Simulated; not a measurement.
# PbOYb3, r2SCAN: a self-consistent calculation at fixed positions

Program: an electronic-structure code (development build), plane waves with its own PAW datasets. The cell is a slab in vacuum. It was generated, and needn't be a real material.

## Input

Lengths are in Å, energies in eV and positions fractional. Keys for the starting density, mixing and convergence are left out.

```yaml
crystal:
  lattice:
    - [4.795314, 0.0, 0.0]
    - [-2.6e-05, 4.794419, 0.0]
    - [0.0, 0.0, 19.53550947]
  atoms:
    - { symbol: Pb, position: [0.987517, 0.017461, 0.43510511], spin: 0.0 }
    - { symbol: O, position: [0.494168, 0.499042, 0.56216176], spin: 0.0 }
    - { symbol: Yb, position: [0.992119, 0.517448, 0.56098815], spin: 1.0 }
    - { symbol: Yb, position: [0.484872, 0.010732, 0.56489489], spin: 1.0 }
    - { symbol: Yb, position: [0.508629, 0.483836, 0.44605265], spin: 1.0 }
kpoints:
  mp_grid: { grid: [4, 4, 1], shift: [0.0, 0.0, 0.0] }
magnetization:
  spin_polarized: true
scf:
  occupations: { method: fermi_dirac }
hamiltonian:
  pseudopotentials: { kind: paw }
  xc: r2scan
efield:
  axis: 3
  dipole_correction: true
  amplitude: 0.268
basis:
  ecutwfc: 500
```

## Result

- Free energy: -53910.2660 eV per cell, -10782.0532 eV per atom (its zero depends on the PAW datasets)
- Energy extrapolated to zero smearing: -53910.1238 eV per cell
- Valence electrons: 92
- k-points at the start of the run: 10
- Spin: collinear
- Total spin moment of the cell: about 0.6 μB

Electrons near each atom are the smooth valence density's integral over a sphere (radii in Å: Pb 1.40, O 0.95, Yb 1.40). The spheres may overlap, only waves up to 11 Å⁻¹ are summed, and the values aren't ionic charges. The spin moments are the program's own, from other spheres that don't overlap.

| Atom | Electrons | Spin moment, μB |
|---|---|---|
| Pb 1 | 12.12 | 0.05 |
| O 2 | 5.70 | 0.00 |
| Yb 3 | 22.08 | -0.02 |
| Yb 4 | 22.07 | -0.01 |
| Yb 5 | 22.07 | -0.05 |

Long-wave Fourier components of the smooth valence density, as its integral over the cell times exp(-iG·r), in electrons:

| h k l | d, Å | Re | Im |
|---|---|---|---|
| 0 0 1 | 19.535 | -84.3 | 7.11 |
| 0 0 2 | 9.768 | 63.3 | -12.7 |
| 0 0 3 | 6.512 | -34.2 | 15.6 |
| 0 0 4 | 4.884 | 3.56 | -15.3 |
| 1 0 0 | 4.795 | -14.5 | 0.84 |
| 0 1 0 | 4.794 | -14.4 | -2.43 |
| 1 0 1 | 4.657 | 14.8 | -0.90 |
| 1 0 -1 | 4.657 | 12.5 | -0.69 |
| 0 1 1 | 4.656 | 12.6 | 3.01 |
| 0 1 -1 | 4.656 | 15.4 | 1.46 |
| 1 0 2 | 4.305 | -13.3 | 0.28 |
| 1 0 -2 | 4.305 | -9.17 | 1.05 |
| 0 1 2 | 4.304 | -9.98 | -3.40 |
| 0 1 -2 | 4.304 | -15.1 | 0.00 |

This state isn't known to be the ground state.
